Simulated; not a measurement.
# CGeSeH4, PBE: a self-consistent calculation at fixed positions

Program: an electronic-structure code (development build), plane waves with its own PAW datasets. The system is an isolated atom, molecule or cluster in a periodic box.

## Input

Lengths are in Å, energies in eV and positions fractional. Keys for the starting density, mixing and convergence are left out.

```yaml
crystal:
  lattice:
    - [10.591822, 0.0, 0.0]
    - [0.0, 12.180739, 0.0]
    - [0.0, 0.0, 10.614083]
  atoms:
    - { symbol: C, position: [0.520838917, 0.613658762, 0.459878467] }
    - { symbol: Ge, position: [0.465300276, 0.469865858, 0.516005698] }
    - { symbol: Se, position: [0.520003165, 0.327133476, 0.411418508] }
    - { symbol: H, position: [0.623792057, 0.615988812, 0.445653194] }
    - { symbol: H, position: [0.47087978, 0.634453788, 0.375418897] }
    - { symbol: H, position: [0.501786116, 0.672866524, 0.537709935] }
    - { symbol: H, position: [0.376207943, 0.459219458, 0.624581103] }
kpoints:
  mp_grid: { grid: [1, 1, 1], shift: [0.0, 0.0, 0.0] }
magnetization:
  spin_polarized: false
scf:
  occupations: { method: fixed }
  lower_state_search: "off"
hamiltonian:
  pseudopotentials: { kind: paw }
  xc: pbe
basis:
  ecutwfc: 420
```

## Result

- Free energy: -10077.9656 eV per cell, -1439.7094 eV per atom (its zero depends on the PAW datasets)
- Valence electrons: 38
- k-points at the start of the run: 1
- Spin: not polarised

Electrons near each atom are the smooth valence density's integral over a sphere (radii in Å: C 1.06, Ge 1.40, Se 1.40, H 0.66). The spheres may overlap, only waves up to 11 Å⁻¹ are summed, and the values aren't ionic charges.

| Atom | Electrons |
|---|---|
| C 1 | 4.44 |
| Ge 2 | 13.46 |
| Se 3 | 15.05 |
| H 4 | 0.85 |
| H 5 | 0.88 |
| H 6 | 0.84 |
| H 7 | 0.70 |

Long-wave Fourier components of the smooth valence density, as its integral over the cell times exp(-iG·r), in electrons:

| h k l | d, Å | Re | Im |
|---|---|---|---|
| 0 1 0 | 12.181 | -26.2 | -12.1 |
| 0 0 1 | 10.614 | -33.4 | -7.97 |
| 1 0 0 | 10.592 | -35.5 | -0.59 |
| 0 1 1 | 8.002 | 17.9 | 13.0 |
| 0 1 -1 | 8.002 | 29.1 | 6.70 |
| 1 1 0 | 7.993 | 24.7 | 13.3 |
| 1 -1 0 | 7.993 | 24.1 | -9.84 |
| 1 0 1 | 7.497 | 33.3 | 8.39 |
| 1 0 -1 | 7.497 | 29.3 | -7.04 |
| 1 1 1 | 6.385 | -18.1 | -15.1 |
| 1 1 -1 | 6.385 | -26.2 | -7.10 |
| 1 -1 1 | 6.385 | -28.6 | 5.60 |
| 1 -1 -1 | 6.385 | -15.1 | 10.1 |
| 0 2 0 | 6.090 | 4.09 | 11.1 |

This state isn't known to be the ground state.
